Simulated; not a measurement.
# Ge2Cd2As4, revPBE: a self-consistent calculation at fixed positions

Program: an electronic-structure code (development build), plane waves with its own PAW datasets. The cell is a known structure type with other elements put in, then strained and with its atoms displaced. It was generated, and needn't be a real material.

## Input

Lengths are in Å, energies in eV and positions fractional. Keys for the starting density, mixing and convergence are left out.

```yaml
crystal:
  lattice:
    - [0.057074, 5.935813, 0.071417]
    - [6.040802, 0.057074, -0.074197]
    - [3.118538, 2.929451, -5.536175]
  atoms:
    - { symbol: Ge, position: [0.505408, 0.501103, 0.993148] }
    - { symbol: Ge, position: [0.234221, 0.754472, 0.515776] }
    - { symbol: Cd, position: [0.998535, 0.008117, 0.003112] }
    - { symbol: Cd, position: [0.741946, 0.247558, 0.515083] }
    - { symbol: As, position: [0.371601, 0.408379, 0.758929] }
    - { symbol: As, position: [0.567097, 0.106609, 0.270812] }
    - { symbol: As, position: [0.87163, 0.834925, 0.7702] }
    - { symbol: As, position: [0.17727, 0.627289, 0.246778] }
kpoints:
  mp_grid: { grid: [4, 4, 3], shift: [0.0, 0.5, 0.5] }
magnetization:
  spin_polarized: false
scf:
  occupations: { method: fermi_dirac, width: 0.0191 }
  lower_state_search: "off"
hamiltonian:
  pseudopotentials: { kind: paw }
  xc: revpbe
basis:
  ecutwfc: 420
```

## Result

- Free energy: -44560.2910 eV per cell, -5570.0364 eV per atom (its zero depends on the PAW datasets)
- Energy extrapolated to zero smearing: -44560.2910 eV per cell
- Valence electrons: 128
- k-points at the start of the run: 24
- Spin: not polarised

Electrons near each atom are the smooth valence density's integral over a sphere (radii in Å: Ge 1.40, Cd 1.40, As 1.40). The spheres may overlap, only waves up to 11 Å⁻¹ are summed, and the values aren't ionic charges.

| Atom | Electrons |
|---|---|
| Ge 1 | 13.14 |
| Ge 2 | 13.18 |
| Cd 3 | 18.78 |
| Cd 4 | 18.75 |
| As 5 | 14.23 |
| As 6 | 14.20 |
| As 7 | 14.23 |
| As 8 | 14.13 |

Long-wave Fourier components of the smooth valence density, as its integral over the cell times exp(-iG·r), in electrons:

| h k l | d, Å | Re | Im |
|---|---|---|---|
| 0 0 1 | 5.532 | 1.06 | 2.97 |
| 0 1 1 | 5.358 | 1.05 | 0.52 |
| 1 0 0 | 5.283 | -0.56 | -0.50 |
| 0 1 0 | 5.245 | 2.65 | -0.66 |
| 1 0 1 | 5.177 | 0.44 | 0.17 |
| 1 1 1 | 4.274 | -0.87 | 1.28 |
| 1 -1 0 | 4.192 | 0.36 | -0.56 |
| 1 -1 -1 | 3.398 | 51.5 | -37.0 |
| 1 1 2 | 3.383 | 45.3 | -46.0 |
| 1 1 0 | 3.382 | 47.1 | 41.7 |
| 1 -1 1 | 3.286 | 52.3 | 41.4 |
| 0 1 2 | 3.183 | 7.16 | -7.71 |
| 1 0 -1 | 3.167 | 11.1 | -7.97 |
| 0 1 -1 | 3.113 | 4.35 | 10.1 |

This state isn't known to be the ground state.
